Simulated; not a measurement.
# V2O6Y2, PBEsol +U: a self-consistent calculation at fixed positions

Program: an electronic-structure code (development build), plane waves with its own PAW datasets. The cell is a known structure type with other elements put in, at an estimated volume. It was generated, and needn't be a real material.

## Input

Lengths are in Å, energies in eV and positions fractional. Keys for the starting density, mixing and convergence are left out.

```yaml
crystal:
  lattice:
    - [4.02274886, 0.0, 0.0]
    - [0.0, 4.02274886, 0.0]
    - [0.0, 0.0, 8.04549771]
  atoms:
    - { symbol: V, position: [0.0, 0.0, 0.0], spin: 2.0 }
    - { symbol: V, position: [0.0, 0.0, 0.5], spin: 2.0 }
    - { symbol: O, position: [0.5, 0.0, 0.0] }
    - { symbol: O, position: [0.5, 0.0, 0.5] }
    - { symbol: O, position: [0.0, 0.5, 0.0] }
    - { symbol: O, position: [0.0, 0.5, 0.5] }
    - { symbol: O, position: [0.0, 0.0, 0.25] }
    - { symbol: O, position: [0.0, 0.0, 0.75] }
    - { symbol: "Y", position: [0.5, 0.5, 0.25] }
    - { symbol: "Y", position: [0.5, 0.5, 0.75] }
kpoints:
  mp_grid: { grid: [5, 5, 3], shift: [0.5, 0.5, 0.5] }
magnetization:
  spin_polarized: true
scf:
  occupations: { method: fermi_dirac, width: 0.0553 }
  lower_state_search: full
hamiltonian:
  pseudopotentials: { kind: paw }
  xc: pbesol
  hubbard:
    projectors: all-electron-ortho-atomic
    sites: [{ species: V, l: d, u_eff: 6.11 }]
basis:
  ecutwfc: 420
```

## Result

- Free energy: -16728.5110 eV per cell, -1672.8511 eV per atom (its zero depends on the PAW datasets)
- Energy extrapolated to zero smearing: -16728.5110 eV per cell
- Valence electrons: 84
- k-points at the start of the run: 38 (the crystal's symmetry wasn't imposed)
- Spin: collinear
- Total spin moment of the cell: about 0.0 μB

Electrons near each atom are the smooth valence density's integral over a sphere (radii in Å: V 1.40, O 0.95, Y 1.40). The spheres may overlap, only waves up to 11 Å⁻¹ are summed, and the values aren't ionic charges. The spin moments are the program's own, from other spheres that don't overlap.

| Atom | Electrons | Spin moment, μB |
|---|---|---|
| V 1 | 12.75 | -1.55 |
| V 2 | 12.75 | 1.55 |
| O 3 | 5.66 | 0.01 |
| O 4 | 5.66 | -0.01 |
| O 5 | 5.66 | 0.01 |
| O 6 | 5.66 | -0.01 |
| O 7 | 5.66 | 0.00 |
| O 8 | 5.66 | 0.00 |
| Y 9 | 8.48 | 0.00 |
| Y 10 | 8.48 | 0.00 |

Long-wave Fourier components of the smooth valence density, as the integral over the cell of the density times exp(-iG·r), in electrons:

| h k l | d, Å | Re | Im |
|---|---|---|---|
| 0 1 0 | 4.023 | 16.4 | 0.00 |
| 1 0 0 | 4.023 | 16.4 | 0.00 |
| 0 0 2 | 4.023 | 16.4 | 0.00 |
| 0 1 1 | 3.598 | -0.05 | 0.00 |
| 0 1 -1 | 3.598 | 0.05 | 0.00 |
| 1 1 0 | 2.845 | 16.7 | 0.00 |
| 1 -1 0 | 2.845 | 16.7 | 0.00 |
| 0 1 2 | 2.845 | 16.7 | 0.00 |
| 0 1 -2 | 2.845 | 16.7 | 0.00 |
| 1 0 2 | 2.845 | 16.6 | 0.00 |
| 1 0 -2 | 2.845 | 16.8 | 0.00 |
| 1 1 1 | 2.682 | 0.06 | 0.00 |
| 1 1 -1 | 2.682 | 0.11 | 0.00 |
| 1 -1 1 | 2.682 | -0.06 | 0.00 |

This state isn't known to be the ground state.
